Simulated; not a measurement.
# Sc6RhTe2, r2SCAN: a self-consistent calculation at fixed positions

Program: an electronic-structure code (development build), plane waves with its own PAW datasets. The cell is strained, with displaced atoms. It was generated, and needn't be a real material.

## Input

Lengths are in Å, energies in eV and positions fractional. Keys for the starting density, mixing and convergence are left out.

```yaml
crystal:
  lattice:
    - [3.903173, 6.727057, 0.049572]
    - [-3.894767, 6.722204, 0.026387]
    - [0.011529, 0.021807, 3.838958]
  atoms:
    - { symbol: Sc, position: [0.265182, 0.762195, 0.015039] }
    - { symbol: Sc, position: [0.751239, 0.972542, 0.013966] }
    - { symbol: Sc, position: [0.955366, 0.224145, 0.014191] }
    - { symbol: Sc, position: [0.562379, 0.379084, 0.478967] }
    - { symbol: Sc, position: [0.401614, 0.014694, 0.467746] }
    - { symbol: Sc, position: [0.993203, 0.624846, 0.599871] }
    - { symbol: Rh, position: [0.960121, 0.999258, 0.505886] }
    - { symbol: Te, position: [0.335778, 0.304415, 0.971005] }
    - { symbol: Te, position: [0.680322, 0.655992, 0.0107] }
kpoints:
  mp_grid: { grid: [3, 3, 5], shift: [0.0, 0.0, 0.5] }
magnetization:
  spin_polarized: false
scf:
  occupations: { method: fermi_dirac }
  lower_state_search: "off"
hamiltonian:
  pseudopotentials: { kind: paw }
  xc: r2scan
basis:
  ecutwfc: 500
```

## Result

- Free energy: -33254.9653 eV per cell, -3694.9961 eV per atom (its zero depends on the PAW datasets)
- Energy extrapolated to zero smearing: -33254.8346 eV per cell
- Valence electrons: 115
- k-points at the start of the run: 23
- Spin: not polarised

Electrons near each atom are the smooth valence density's integral over a sphere (radii in Å: Sc 1.40, Rh 1.40, Te 1.40). The spheres may overlap, only waves up to 11 Å⁻¹ are summed, and the values aren't ionic charges.

| Atom | Electrons |
|---|---|
| Sc 1 | 9.46 |
| Sc 2 | 9.78 |
| Sc 3 | 9.60 |
| Sc 4 | 9.49 |
| Sc 5 | 9.53 |
| Sc 6 | 9.52 |
| Rh 7 | 16.45 |
| Te 8 | 14.36 |
| Te 9 | 14.32 |

Long-wave Fourier components of the smooth valence density, as its integral over the cell times exp(-iG·r), in electrons:

| h k l | d, Å | Re | Im |
|---|---|---|---|
| 1 0 0 | 6.749 | 3.08 | 5.76 |
| 0 1 0 | 6.742 | 10.6 | -0.47 |
| 1 1 0 | 6.724 | 4.33 | 7.02 |
| 1 -1 0 | 3.899 | 19.9 | -3.20 |
| 2 1 0 | 3.888 | 18.9 | 4.51 |
| 1 2 0 | 3.884 | 17.7 | 0.26 |
| 0 0 1 | 3.839 | 11.0 | 1.66 |
| 2 0 0 | 3.375 | 4.84 | 14.2 |
| 0 2 0 | 3.371 | -0.05 | -3.12 |
| 2 2 0 | 3.362 | 8.04 | -1.38 |
| 1 0 1 | 3.352 | -7.01 | 6.00 |
| 1 1 1 | 3.350 | -16.3 | -11.2 |
| 0 1 1 | 3.337 | -11.3 | -2.58 |
| 0 1 -1 | 3.335 | -9.08 | 5.72 |

This state isn't known to be the ground state.
